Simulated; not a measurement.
# Cd2Pd2, r2SCAN: a self-consistent calculation at fixed positions

Program: an electronic-structure code (development build), plane waves with its own PAW datasets. The cell is a known structure type with other elements put in, at an estimated volume. It was generated, and needn't be a real material.

## Input

Lengths are in Å, energies in eV and positions fractional. Keys for the starting density, mixing and convergence are left out.

```yaml
crystal:
  lattice:
    - [4.530283, 0.0, 0.0]
    - [0.0, 4.530283, 0.0]
    - [0.0, 0.0, 3.697153]
  atoms:
    - { symbol: Cd, position: [0.0, 0.5, 0.5] }
    - { symbol: Cd, position: [0.5, 0.0, 0.5] }
    - { symbol: Pd, position: [0.0, 0.0, 0.0] }
    - { symbol: Pd, position: [0.5, 0.5, 0.0] }
kpoints:
  mp_grid: { grid: [4, 4, 5], shift: [0.5, 0.5, 0.5] }
magnetization:
  spin_polarized: false
scf:
  occupations: { method: methfessel_paxton, width: 0.0206 }
  lower_state_search: "off"
hamiltonian:
  pseudopotentials: { kind: paw }
  xc: r2scan
basis:
  ecutwfc: 500
```

## Result

- Free energy: -30509.3771 eV per cell, -7627.3443 eV per atom (its zero depends on the PAW datasets)
- Energy extrapolated to zero smearing: -30509.3772 eV per cell
- Valence electrons: 76
- k-points at the start of the run: 9
- Spin: not polarised

Electrons near each atom are the smooth valence density's integral over a sphere (radii in Å: Cd 1.40, Pd 1.40). The spheres may overlap, only waves up to 11 Å⁻¹ are summed, and the values aren't ionic charges.

| Atom | Electrons |
|---|---|
| Cd 1 | 18.73 |
| Cd 2 | 18.73 |
| Pd 3 | 17.18 |
| Pd 4 | 17.18 |

Long-wave Fourier components of the smooth valence density, as its integral over the cell times exp(-iG·r), in electrons:

| h k l | d, Å | Re | Im |
|---|---|---|---|
| 0 0 1 | 3.697 | -3.41 | 0.00 |
| 1 1 0 | 3.203 | -3.52 | 0.00 |
| 1 -1 0 | 3.203 | -3.52 | 0.00 |
| 1 1 1 | 2.421 | 41.7 | 0.00 |
| 1 1 -1 | 2.421 | 41.7 | 0.00 |
| 1 -1 1 | 2.421 | 41.7 | 0.00 |
| 1 -1 -1 | 2.421 | 41.7 | 0.00 |
| 0 2 0 | 2.265 | 38.9 | 0.00 |
| 2 0 0 | 2.265 | 38.9 | 0.00 |
| 0 2 1 | 1.931 | -3.64 | 0.00 |
| 0 2 -1 | 1.931 | -3.64 | 0.00 |
| 2 0 1 | 1.931 | -3.64 | 0.00 |
| 2 0 -1 | 1.931 | -3.64 | 0.00 |
| 0 0 2 | 1.849 | 29.8 | 0.00 |

This state isn't known to be the ground state.
